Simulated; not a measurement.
# B4P2Fe10, a composed functional: a self-consistent calculation at fixed positions

Program: an electronic-structure code (development build), plane waves with its own PAW datasets. The cell is a slab in vacuum. It was generated, and needn't be a real material.

## Input

Lengths are in Å, energies in eV and positions fractional. Keys for the starting density, mixing and convergence are left out.

```yaml
crystal:
  lattice:
    - [6.317107, 0.0, 0.0]
    - [2.436881, -4.943885, 0.0]
    - [0.0, 0.0, 21.29699453]
  atoms:
    - { symbol: B, position: [0.303457, 0.186137, 0.57355355] }
    - { symbol: B, position: [0.145514, 0.033597, 0.45145154] }
    - { symbol: B, position: [0.045911, 0.612773, 0.39911735] }
    - { symbol: B, position: [0.209265, 0.737332, 0.50918645] }
    - { symbol: P, position: [0.583031, 0.222848, 0.42660756] }
    - { symbol: P, position: [0.754267, 0.568779, 0.54228415] }
    - { symbol: Fe, position: [0.402049, 0.765815, 0.59493729] }
    - { symbol: Fe, position: [0.174824, 0.380135, 0.48558698] }
    - { symbol: Fe, position: [0.070494, 0.104249, 0.55423227] }
    - { symbol: Fe, position: [0.797751, 0.449785, 0.4350289] }
    - { symbol: Fe, position: [0.854961, 0.864938, 0.48601682] }
    - { symbol: Fe, position: [0.108801, 0.565694, 0.58524208] }
    - { symbol: Fe, position: [0.513774, 0.401942, 0.52635984] }
    - { symbol: Fe, position: [0.346645, 0.66213, 0.41427395] }
    - { symbol: Fe, position: [0.678053, 0.962471, 0.60088265] }
    - { symbol: Fe, position: [0.479805, 0.859297, 0.49544787] }
kpoints:
  mp_grid: { grid: [3, 4, 1], shift: [0.0, 0.0, 0.0] }
magnetization:
  spin_polarized: false
scf:
  occupations: { method: fermi_dirac }
  lower_state_search: "off"
hamiltonian:
  pseudopotentials: { kind: paw }
  xc: { exchange: b88, correlation: lda }
efield:
  axis: 3
  dipole_correction: true
  amplitude: -0.128
basis:
  ecutwfc: 420
```

## Result

- Free energy: -47335.4429 eV per cell, -2958.4652 eV per atom (its zero depends on the PAW datasets)
- Energy extrapolated to zero smearing: -47334.9167 eV per cell
- Valence electrons: 182
- k-points at the start of the run: 7
- Spin: not polarised

Electrons near each atom are the smooth valence density's integral over a sphere (radii in Å: B 1.15, P 1.39, Fe 1.40). The spheres may overlap, only waves up to 11 Å⁻¹ are summed, and the values aren't ionic charges.

| Atom | Electrons |
|---|---|
| B 1 | 3.40 |
| B 2 | 2.87 |
| B 3 | 2.50 |
| B 4 | 3.37 |
| P 5 | 4.82 |
| P 6 | 5.67 |
| Fe 7 | 16.16 |
| Fe 8 | 16.47 |
| Fe 9 | 16.44 |
| Fe 10 | 15.90 |
| Fe 11 | 16.12 |
| Fe 12 | 16.08 |
| Fe 13 | 16.49 |
| Fe 14 | 16.12 |
| Fe 15 | 15.57 |
| Fe 16 | 16.67 |

Long-wave Fourier components of the smooth valence density, as its integral over the cell times exp(-iG·r), in electrons:

| h k l | d, Å | Re | Im |
|---|---|---|---|
| 0 0 1 | 21.297 | -166 | 14.6 |
| 0 0 2 | 10.649 | 123 | -23.3 |
| 0 0 3 | 7.099 | -67.9 | 22.8 |
| 1 0 0 | 5.666 | -10.6 | -12.4 |
| 1 0 1 | 5.476 | 11.5 | 9.35 |
| 1 0 -1 | 5.476 | 6.00 | 12.8 |
| 0 0 4 | 5.324 | 17.9 | -14.0 |
| 1 0 2 | 5.002 | -10.2 | -5.25 |
| 1 0 -2 | 5.002 | 1.67 | -9.85 |
| 1 1 0 | 4.969 | 0.23 | -1.88 |
| 0 1 0 | 4.944 | -12.2 | 24.6 |
| 1 1 1 | 4.839 | -4.31 | -5.15 |
| 1 1 -1 | 4.839 | 5.12 | 9.72 |
| 0 1 1 | 4.816 | 7.39 | -7.68 |

This state isn't known to be the ground state.
